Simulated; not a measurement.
# ZnPb2, PBE: a self-consistent calculation at fixed positions

Program: an electronic-structure code (development build), plane waves with its own PAW datasets. The cell is a known structure type with other elements put in, at an estimated volume. It was generated, and needn't be a real material.

## Input

Lengths are in Å, energies in eV and positions fractional. Keys for the starting density, mixing and convergence are left out.

```yaml
crystal:
  lattice:
    - [3.823264, 0.0, 0.0]
    - [-1.911632, 3.311045, 0.0]
    - [0.0, 0.0, 5.883328]
  atoms:
    - { symbol: Zn, position: [0.0, 0.0, 0.0] }
    - { symbol: Pb, position: [0.33333, 0.66667, 0.25] }
    - { symbol: Pb, position: [0.66667, 0.33333, 0.75] }
kpoints:
  mp_grid: { grid: [5, 5, 3], shift: [0.0, 0.0, 0.5] }
magnetization:
  spin_polarized: false
scf:
  occupations: { method: fermi_dirac, width: 0.0831 }
  lower_state_search: "off"
hamiltonian:
  pseudopotentials: { kind: paw }
  xc: pbe
basis:
  ecutwfc: 420
```

## Result

- Free energy: -27130.7242 eV per cell, -9043.5747 eV per atom (its zero depends on the PAW datasets)
- Energy extrapolated to zero smearing: -27130.7064 eV per cell
- Valence electrons: 40
- k-points at the start of the run: 12
- Spin: not polarised

Electrons near each atom are the smooth valence density's integral over a sphere (radii in Å: Zn 1.40, Pb 1.40). The spheres may overlap, only waves up to 11 Å⁻¹ are summed, and the values aren't ionic charges.

| Atom | Electrons |
|---|---|
| Zn 1 | 11.64 |
| Pb 2 | 12.11 |
| Pb 3 | 12.11 |

Long-wave Fourier components of the smooth valence density, as its integral over the cell times exp(-iG·r), in electrons:

| h k l | d, Å | Re | Im |
|---|---|---|---|
| 0 0 1 | 5.883 | 10.8 | 0.00 |
| 1 0 0 | 3.311 | 0.67 | 0.00 |
| 1 -1 0 | 3.311 | 0.67 | 0.00 |
| 0 1 0 | 3.311 | 0.67 | 0.00 |
| 0 0 2 | 2.942 | -6.25 | 0.00 |
| 0 1 1 | 2.885 | 20.6 | 0.00 |
| 0 1 -1 | 2.885 | -4.17 | 0.00 |
| 1 0 1 | 2.885 | -4.17 | 0.00 |
| 1 0 -1 | 2.885 | 20.6 | 0.00 |
| 1 -1 1 | 2.885 | 20.6 | 0.00 |
| 1 -1 -1 | 2.885 | -4.17 | 0.00 |
| 0 1 2 | 2.199 | 11.8 | 0.00 |
| 0 1 -2 | 2.199 | 11.8 | 0.00 |
| 1 0 2 | 2.199 | 11.8 | 0.00 |

This state isn't known to be the ground state.
